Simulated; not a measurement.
# Mn2S4K4, r2SCAN: a self-consistent calculation at fixed positions

Program: an electronic-structure code (development build), plane waves with its own PAW datasets. The cell is a slab in vacuum. It was generated, and needn't be a real material.

## Input

Lengths are in Å, energies in eV and positions fractional. Keys for the starting density, mixing and convergence are left out.

```yaml
crystal:
  lattice:
    - [6.2478, 0.0, 0.0]
    - [0.035892, 7.021493, 0.0]
    - [0.0, 0.0, 16.479414]
  atoms:
    - { symbol: Mn, position: [0.8321, 0.457273, 0.34818], spin: 4.5 }
    - { symbol: Mn, position: [0.299981, 0.452082, 0.345219], spin: -4.5 }
    - { symbol: S, position: [0.543371, 0.633696, 0.255447], spin: 0.0 }
    - { symbol: S, position: [0.072188, 0.739192, 0.03916], spin: 0.0 }
    - { symbol: S, position: [0.545427, 0.134853, 0.036396], spin: 0.0 }
    - { symbol: S, position: [0.040533, 0.197011, 0.266729], spin: 0.0 }
    - { symbol: K, position: [0.083633, 0.280567, 0.06736], spin: 0.0 }
    - { symbol: K, position: [0.569055, 0.049117, 0.229965], spin: 0.0 }
    - { symbol: K, position: [0.029828, 0.770228, 0.209243], spin: 0.0 }
    - { symbol: K, position: [0.502447, 0.560931, 0.078065], spin: 0.0 }
kpoints:
  mp_grid: { grid: [3, 3, 1], shift: [0.0, 0.0, 0.0] }
magnetization:
  spin_polarized: true
scf:
  occupations: { method: fermi_dirac }
hamiltonian:
  pseudopotentials: { kind: paw }
  xc: r2scan
basis:
  ecutwfc: 500
```

## Result

- Free energy: -17604.9001 eV per cell, -1760.4900 eV per atom (its zero depends on the PAW datasets)
- Energy extrapolated to zero smearing: -17604.8012 eV per cell
- Valence electrons: 90
- k-points at the start of the run: 5
- Spin: collinear
- Total spin moment of the cell: about 1.9 μB

Electrons near each atom are the smooth valence density's integral over a sphere (radii in Å: Mn 1.40, S 1.32, K 1.40). The spheres may overlap, only waves up to 11 Å⁻¹ are summed, and the values aren't ionic charges. The spin moments are the program's own, from other spheres that don't overlap.

| Atom | Electrons | Spin moment, μB |
|---|---|---|
| Mn 1 | 13.67 | 4.51 |
| Mn 2 | 13.71 | -4.32 |
| S 3 | 5.30 | 0.01 |
| S 4 | 5.08 | 0.56 |
| S 5 | 5.03 | 0.72 |
| S 6 | 5.22 | 0.06 |
| K 7 | 7.82 | 0.01 |
| K 8 | 7.84 | 0.00 |
| K 9 | 7.88 | 0.01 |
| K 10 | 7.85 | 0.01 |

Long-wave Fourier components of the smooth valence density, as its integral over the cell times exp(-iG·r), in electrons:

| h k l | d, Å | Re | Im |
|---|---|---|---|
| 0 0 1 | 16.479 | 12.9 | -63.4 |
| 0 0 2 | 8.240 | -15.8 | 4.10 |
| 0 1 0 | 7.021 | -25.1 | -6.69 |
| 0 1 1 | 6.460 | 7.85 | 21.5 |
| 0 1 -1 | 6.460 | 15.1 | -14.9 |
| 1 0 0 | 6.248 | 1.91 | -3.81 |
| 1 0 1 | 5.842 | -2.83 | -5.03 |
| 1 0 -1 | 5.842 | -1.01 | -1.87 |
| 0 0 3 | 5.493 | 29.8 | -5.53 |
| 0 1 2 | 5.344 | 9.04 | -22.7 |
| 0 1 -2 | 5.344 | -6.93 | 17.3 |
| 1 0 2 | 4.978 | -2.38 | -1.44 |
| 1 0 -2 | 4.978 | 1.25 | -6.45 |
| 1 1 0 | 4.679 | -1.97 | 3.51 |

This state isn't known to be the ground state.
